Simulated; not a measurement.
# P2CaZn2, revPBE: a self-consistent calculation at fixed positions

Program: an electronic-structure code (development build), plane waves with its own PAW datasets. The cell is a known structure type with other elements put in, at an estimated volume. It was generated, and needn't be a real material.

## Input

Lengths are in Å, energies in eV and positions fractional. Keys for the starting density, mixing and convergence are left out.

```yaml
crystal:
  lattice:
    - [4.097506, 0.0, 0.0]
    - [-2.048753, 3.548546, 0.0]
    - [0.0, 0.0, 6.901373]
  atoms:
    - { symbol: P, position: [0.3333, 0.6667, 0.2583] }
    - { symbol: P, position: [0.6667, 0.3333, 0.7417] }
    - { symbol: Ca, position: [0.0, 0.0, 0.0] }
    - { symbol: Zn, position: [0.3333, 0.6667, 0.6303] }
    - { symbol: Zn, position: [0.6667, 0.3333, 0.3697] }
kpoints:
  mp_grid: { grid: [5, 5, 3], shift: [0.0, 0.0, 0.0] }
magnetization:
  spin_polarized: false
scf:
  occupations: { method: fermi_dirac }
  lower_state_search: "off"
hamiltonian:
  pseudopotentials: { kind: paw }
  xc: revpbe
basis:
  ecutwfc: 420
```

## Result

- Free energy: -9985.2711 eV per cell, -1997.0542 eV per atom (its zero depends on the PAW datasets)
- Energy extrapolated to zero smearing: -9985.2706 eV per cell
- Valence electrons: 44
- k-points at the start of the run: 24
- Spin: not polarised

Electrons near each atom are the smooth valence density's integral over a sphere (radii in Å: P 1.39, Ca 1.40, Zn 1.40). The spheres may overlap, only waves up to 11 Å⁻¹ are summed, and the values aren't ionic charges.

| Atom | Electrons |
|---|---|
| P 1 | 4.62 |
| P 2 | 4.62 |
| Ca 3 | 8.45 |
| Zn 4 | 11.26 |
| Zn 5 | 11.26 |

Long-wave Fourier components of the smooth valence density, as its integral over the cell times exp(-iG·r), in electrons:

| h k l | d, Å | Re | Im |
|---|---|---|---|
| 0 0 1 | 6.901 | -6.88 | 0.00 |
| 0 1 0 | 3.549 | -5.29 | 0.00 |
| 1 0 0 | 3.549 | -5.29 | 0.00 |
| 1 -1 0 | 3.549 | -5.30 | 0.00 |
| 0 0 2 | 3.451 | 0.26 | 0.00 |
| 0 1 1 | 3.156 | 4.40 | 0.00 |
| 0 1 -1 | 3.156 | 19.2 | 0.00 |
| 1 0 1 | 3.156 | 19.2 | 0.00 |
| 1 0 -1 | 3.156 | 4.40 | 0.00 |
| 1 -1 1 | 3.156 | 4.41 | 0.00 |
| 1 -1 -1 | 3.156 | 19.2 | 0.00 |
| 0 1 2 | 2.474 | 19.0 | 0.00 |
| 0 1 -2 | 2.474 | -6.55 | 0.00 |
| 1 0 2 | 2.474 | -6.55 | 0.00 |

This state isn't known to be the ground state.
